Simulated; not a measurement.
# DyH2, HSE06: a self-consistent calculation at fixed positions

Program: an electronic-structure code (development build), plane waves with its own PAW datasets. The cell is a known structure type with other elements put in, at an estimated volume. It was generated, and needn't be a real material.

## Input

Lengths are in Å, energies in eV and positions fractional. Keys for the starting density, mixing and convergence are left out.

```yaml
crystal:
  lattice:
    - [0.0, 2.598759, 2.598759]
    - [2.598759, 0.0, 2.598759]
    - [2.598759, 2.598759, 0.0]
  atoms:
    - { symbol: Dy, position: [0.0, 0.0, 0.0] }
    - { symbol: H, position: [0.25, 0.25, 0.25] }
    - { symbol: H, position: [0.75, 0.75, 0.75] }
kpoints:
  mp_grid: { grid: [4, 4, 4], shift: [0, 0, 0] }
magnetization:
  spin_polarized: false
scf:
  occupations: { method: gaussian, width: 0.0176 }
hamiltonian:
  pseudopotentials: { kind: paw }
  xc: hse06
basis:
  ecutwfc: 420
```

## Result

The hybrid ran on the mesh above. Its free energy and density were then corrected to a 6×6×6 mesh, by adding the change that a PBE run showed between the two meshes.

- Free energy: -10634.1018 eV per cell, -3544.7006 eV per atom (its zero depends on the PAW datasets)
- Valence electrons: 22
- Spin: not polarised

Electrons near each atom are the smooth valence density's integral over a sphere (radii in Å: Dy 1.40, H 0.66). The spheres may overlap, only waves up to 11 Å⁻¹ are summed, and the values aren't ionic charges.

| Atom | Electrons |
|---|---|
| Dy 1 | 17.93 |
| H 2 | 0.71 |
| H 3 | 0.71 |

Long-wave Fourier components of the smooth valence density, as its integral over the cell times exp(-iG·r), in electrons:

| h k l | d, Å | Re | Im |
|---|---|---|---|
| 0 0 1 | 3.001 | 12.8 | 0.00 |
| 0 1 0 | 3.001 | 12.7 | 0.00 |
| 1 0 0 | 3.001 | 12.8 | 0.00 |
| 1 1 1 | 3.001 | 12.7 | 0.00 |
| 0 1 1 | 2.599 | 9.99 | 0.00 |
| 1 0 1 | 2.599 | 9.98 | 0.00 |
| 1 1 0 | 2.599 | 9.99 | 0.00 |
| 0 1 -1 | 1.838 | 8.69 | 0.00 |
| 1 0 -1 | 1.838 | 8.70 | 0.00 |
| 1 1 2 | 1.838 | 8.69 | 0.00 |
| 1 -1 0 | 1.838 | 8.69 | 0.00 |
| 1 2 1 | 1.838 | 8.74 | 0.00 |
| 2 1 1 | 1.838 | 8.69 | 0.00 |
| 0 1 2 | 1.567 | 6.04 | 0.00 |

A later search on this cell and these settings reached a lower state, so the state above isn't the ground state.
